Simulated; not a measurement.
# Cd4Si6Br2, a composed functional: a self-consistent calculation at fixed positions

Program: an electronic-structure code (development build), plane waves with its own PAW datasets. The cell is a slab in vacuum. It was generated, and needn't be a real material.

## Input

Lengths are in Å, energies in eV and positions fractional. Keys for the starting density, mixing and convergence are left out.

```yaml
crystal:
  lattice:
    - [8.890571, 0.0, 0.0]
    - [1.099711, 5.774284, 0.0]
    - [0.0, 0.0, 21.49634679]
  atoms:
    - { symbol: Cd, position: [0.854279, 0.113551, 0.46126151] }
    - { symbol: Cd, position: [0.408755, 0.852226, 0.43583111] }
    - { symbol: Cd, position: [0.624393, 0.568218, 0.56297319] }
    - { symbol: Cd, position: [0.232819, 0.395171, 0.519132] }
    - { symbol: Si, position: [0.578025, 0.135085, 0.45104736] }
    - { symbol: Si, position: [0.848904, 0.033838, 0.58553509] }
    - { symbol: Si, position: [0.593573, 0.00734, 0.60458398] }
    - { symbol: Si, position: [0.447661, 0.442304, 0.39541603] }
    - { symbol: Si, position: [0.203322, 0.408795, 0.41718643] }
    - { symbol: Si, position: [0.490116, 0.304253, 0.54507509] }
    - { symbol: Br, position: [0.838131, 0.608792, 0.47143076] }
    - { symbol: Br, position: [0.219016, 0.849932, 0.52135833] }
kpoints:
  mp_grid: { grid: [2, 3, 1], shift: [0.5, 0.0, 0.0] }
magnetization:
  spin_polarized: false
scf:
  occupations: { method: gaussian, width: 0.0935 }
  lower_state_search: "off"
hamiltonian:
  pseudopotentials: { kind: paw }
  xc: { exchange: { pbe: 0.13, slater: 0.87 }, correlation: pbesol }
efield:
  axis: 3
  dipole_correction: true
basis:
  ecutwfc: 420
```

## Result

- Free energy: -41345.5565 eV per cell, -3445.4630 eV per atom (its zero depends on the PAW datasets)
- Energy extrapolated to zero smearing: -41345.5447 eV per cell
- Valence electrons: 118
- k-points at the start of the run: 3
- Spin: not polarised

Electrons near each atom are the smooth valence density's integral over a sphere (radii in Å: Cd 1.40, Si 1.40, Br 1.40). The spheres may overlap, only waves up to 11 Å⁻¹ are summed, and the values aren't ionic charges.

| Atom | Electrons |
|---|---|
| Cd 1 | 18.72 |
| Cd 2 | 18.88 |
| Cd 3 | 18.92 |
| Cd 4 | 19.06 |
| Si 5 | 3.49 |
| Si 6 | 2.90 |
| Si 7 | 3.28 |
| Si 8 | 3.33 |
| Si 9 | 3.30 |
| Si 10 | 3.95 |
| Br 11 | 6.00 |
| Br 12 | 6.09 |

Long-wave Fourier components of the smooth valence density, as its integral over the cell times exp(-iG·r), in electrons:

| h k l | d, Å | Re | Im |
|---|---|---|---|
| 0 0 1 | 21.496 | -109 | -2.88 |
| 0 0 2 | 10.748 | 86.4 | 5.28 |
| 1 0 0 | 8.734 | -20.9 | 0.15 |
| 1 0 1 | 8.091 | 11.9 | -0.59 |
| 1 0 -1 | 8.091 | 23.3 | 1.76 |
| 0 0 3 | 7.165 | -56.6 | -6.83 |
| 1 0 2 | 6.778 | -0.72 | 0.03 |
| 1 0 -2 | 6.778 | -17.4 | -5.17 |
| 0 1 0 | 5.774 | -5.68 | -0.99 |
| 0 1 1 | 5.577 | 6.06 | -7.24 |
| 0 1 -1 | 5.577 | 5.27 | 10.4 |
| 1 0 3 | 5.540 | -8.10 | 0.95 |
| 1 0 -3 | 5.540 | 4.53 | 9.56 |
| 0 0 4 | 5.374 | 27.6 | 7.31 |

This state isn't known to be the ground state.
